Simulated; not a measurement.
# Cu4Cl4O2, PBE +U: a self-consistent calculation at fixed positions

Program: an electronic-structure code (development build), plane waves with its own PAW datasets. The cell is a slab in vacuum. It was generated, and needn't be a real material.

## Input

Lengths are in Å, energies in eV and positions fractional. Keys for the starting density, mixing and convergence are left out.

```yaml
crystal:
  lattice:
    - [5.977413, 0.0, 0.0]
    - [1.479412, -5.744253, 0.0]
    - [0.0, 0.0, 21.25061017]
  atoms:
    - { symbol: Cu, position: [0.15392, 0.847416, 0.54513821] }
    - { symbol: Cu, position: [0.149641, 0.352722, 0.5431897] }
    - { symbol: Cu, position: [0.898454, 0.601845, 0.43129451] }
    - { symbol: Cu, position: [0.405499, 0.59924, 0.43363707] }
    - { symbol: Cl, position: [0.150752, 0.097784, 0.466477] }
    - { symbol: Cl, position: [0.651703, 0.602022, 0.51339279] }
    - { symbol: Cl, position: [0.647774, 0.101862, 0.39998852] }
    - { symbol: Cl, position: [0.651843, 0.094878, 0.57749086] }
    - { symbol: O, position: [0.155946, 0.098915, 0.60001149] }
    - { symbol: O, position: [0.15662, 0.594442, 0.48862595] }
kpoints:
  mp_grid: { grid: [3, 3, 1], shift: [0.0, 0.0, 0.0] }
magnetization:
  spin_polarized: true
scf:
  occupations: { method: fermi_dirac }
hamiltonian:
  pseudopotentials: { kind: paw }
  xc: pbe
  hubbard:
    projectors: all-electron-ortho-atomic
    sites: [{ species: Cu, l: d, u_eff: 1.68 }]
efield:
  axis: 3
  dipole_correction: true
basis:
  ecutwfc: 420
```

## Result

- Free energy: -31946.6829 eV per cell, -3194.6683 eV per atom (its zero depends on the PAW datasets)
- Energy extrapolated to zero smearing: -31946.5434 eV per cell
- Valence electrons: 116
- k-points at the start of the run: 5
- Spin: collinear
- Total spin moment of the cell: about 3.2 μB

Electrons near each atom are the smooth valence density's integral over a sphere (radii in Å: Cu 1.40, Cl 1.28, O 0.95). The spheres may overlap, only waves up to 11 Å⁻¹ are summed, and the values aren't ionic charges. The spin moments are the program's own, from other spheres that don't overlap.

| Atom | Electrons | Spin moment, μB |
|---|---|---|
| Cu 1 | 18.74 | 0.37 |
| Cu 2 | 18.84 | 0.36 |
| Cu 3 | 18.29 | 0.15 |
| Cu 4 | 18.42 | 0.18 |
| Cl 5 | 6.23 | 0.17 |
| Cl 6 | 6.20 | 0.11 |
| Cl 7 | 6.05 | 0.09 |
| Cl 8 | 5.98 | 0.48 |
| O 9 | 5.39 | 0.76 |
| O 10 | 5.69 | 0.19 |

Long-wave Fourier components of the smooth valence density, as the integral over the cell of the density times exp(-iG·r), in electrons:

| h k l | d, Å | Re | Im |
|---|---|---|---|
| 0 0 1 | 21.251 | -107 | -3.76 |
| 0 0 2 | 10.625 | 81.7 | 5.92 |
| 0 0 3 | 7.083 | -48.1 | -5.48 |
| 1 0 0 | 5.788 | 18.8 | -27.2 |
| 0 1 0 | 5.744 | -18.6 | 13.8 |
| 1 0 1 | 5.585 | -8.69 | 33.2 |
| 1 0 -1 | 5.585 | -28.0 | 20.1 |
| 0 1 1 | 5.545 | 27.3 | -1.20 |
| 0 1 -1 | 5.545 | 9.90 | -26.2 |
| 0 0 4 | 5.313 | 14.3 | 2.30 |
| 1 0 2 | 5.083 | 0.12 | -36.4 |
| 1 0 -2 | 5.083 | 33.7 | -13.3 |
| 0 1 2 | 5.053 | -33.5 | -9.26 |
| 0 1 -2 | 5.053 | -2.51 | 35.2 |

This state isn't known to be the ground state.
